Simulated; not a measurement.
# Mg2V4O8, PBE +U: a self-consistent calculation at fixed positions

Program: an electronic-structure code (development build), plane waves with its own PAW datasets. The cell is a known structure type with other elements put in, at an estimated volume. It was generated, and needn't be a real material.

## Input

Lengths are in Å, energies in eV and positions fractional. Keys for the starting density, mixing and convergence are left out.

```yaml
crystal:
  lattice:
    - [0.0, 4.26212878, 4.26212878]
    - [4.26212878, 0.0, 4.26212878]
    - [4.26212878, 4.26212878, 0.0]
  atoms:
    - { symbol: Mg, position: [0.125, 0.125, 0.125] }
    - { symbol: Mg, position: [0.875, 0.875, 0.875] }
    - { symbol: V, position: [0.5, 0.5, 0.5] }
    - { symbol: V, position: [0.0, 0.5, 0.5] }
    - { symbol: V, position: [0.5, 0.5, 0.0] }
    - { symbol: V, position: [0.5, 0.0, 0.5] }
    - { symbol: O, position: [0.2615, 0.2615, 0.2615] }
    - { symbol: O, position: [0.2845, 0.7385, 0.7385] }
    - { symbol: O, position: [0.2615, 0.2615, 0.7155] }
    - { symbol: O, position: [0.7385, 0.2845, 0.7385] }
    - { symbol: O, position: [0.7155, 0.2615, 0.2615] }
    - { symbol: O, position: [0.7385, 0.7385, 0.7385] }
    - { symbol: O, position: [0.2615, 0.7155, 0.2615] }
    - { symbol: O, position: [0.7385, 0.7385, 0.2845] }
kpoints:
  mp_grid: { grid: [4, 4, 4], shift: [0.0, 0.0, 0.0] }
magnetization:
  spin_polarized: true
scf:
  occupations: { method: fermi_dirac }
hamiltonian:
  pseudopotentials: { kind: paw }
  xc: pbe
  hubbard:
    projectors: all-electron-ortho-atomic
    sites: [{ species: V, l: d, u: 7.73, j: 0.51 }]
basis:
  ecutwfc: 420
```

## Result

- Free energy: -20034.9982 eV per cell, -1431.0713 eV per atom (its zero depends on the PAW datasets)
- Energy extrapolated to zero smearing: -20034.9982 eV per cell
- Valence electrons: 120
- k-points at the start of the run: 36 (the crystal's symmetry wasn't imposed)
- Spin: collinear
- Total spin moment of the cell: about 0.0 μB

Electrons near each atom are the smooth valence density's integral over a sphere (radii in Å: Mg 1.40, V 1.40, O 0.95). The spheres may overlap, only waves up to 11 Å⁻¹ are summed, and the values aren't ionic charges. The spin moments are the program's own, from other spheres that don't overlap.

| Atom | Electrons | Spin moment, μB |
|---|---|---|
| Mg 1 | 9.57 | 0.00 |
| Mg 2 | 9.57 | 0.00 |
| V 3 | 12.60 | 1.56 |
| V 4 | 12.60 | -1.56 |
| V 5 | 12.60 | 1.57 |
| V 6 | 12.60 | -1.57 |
| O 7 | 5.81 | 0.00 |
| O 8 | 5.81 | 0.00 |
| O 9 | 5.81 | -0.01 |
| O 10 | 5.81 | 0.01 |
| O 11 | 5.81 | 0.00 |
| O 12 | 5.81 | 0.00 |
| O 13 | 5.81 | 0.01 |
| O 14 | 5.81 | -0.01 |

Long-wave Fourier components of the smooth valence density, as its integral over the cell times exp(-iG·r), in electrons:

| h k l | d, Å | Re | Im |
|---|---|---|---|
| 0 0 1 | 4.921 | -13.9 | 0.00 |
| 0 1 0 | 4.921 | -13.9 | 0.00 |
| 1 0 0 | 4.921 | -13.9 | 0.00 |
| 1 1 1 | 4.921 | 13.9 | 0.00 |
| 0 1 -1 | 3.014 | 15.1 | 0.00 |
| 1 0 -1 | 3.014 | 15.0 | 0.00 |
| 1 1 2 | 3.014 | -15.0 | 0.00 |
| 1 -1 0 | 3.014 | 15.0 | 0.00 |
| 1 2 1 | 3.014 | -15.0 | 0.00 |
| 2 1 1 | 3.014 | -15.1 | 0.00 |
| 0 1 2 | 2.570 | -22.8 | 0.00 |
| 0 2 1 | 2.570 | -22.8 | 0.00 |
| 1 0 2 | 2.570 | -22.7 | 0.00 |
| 1 2 0 | 2.570 | -22.8 | 0.00 |

This state isn't known to be the ground state.
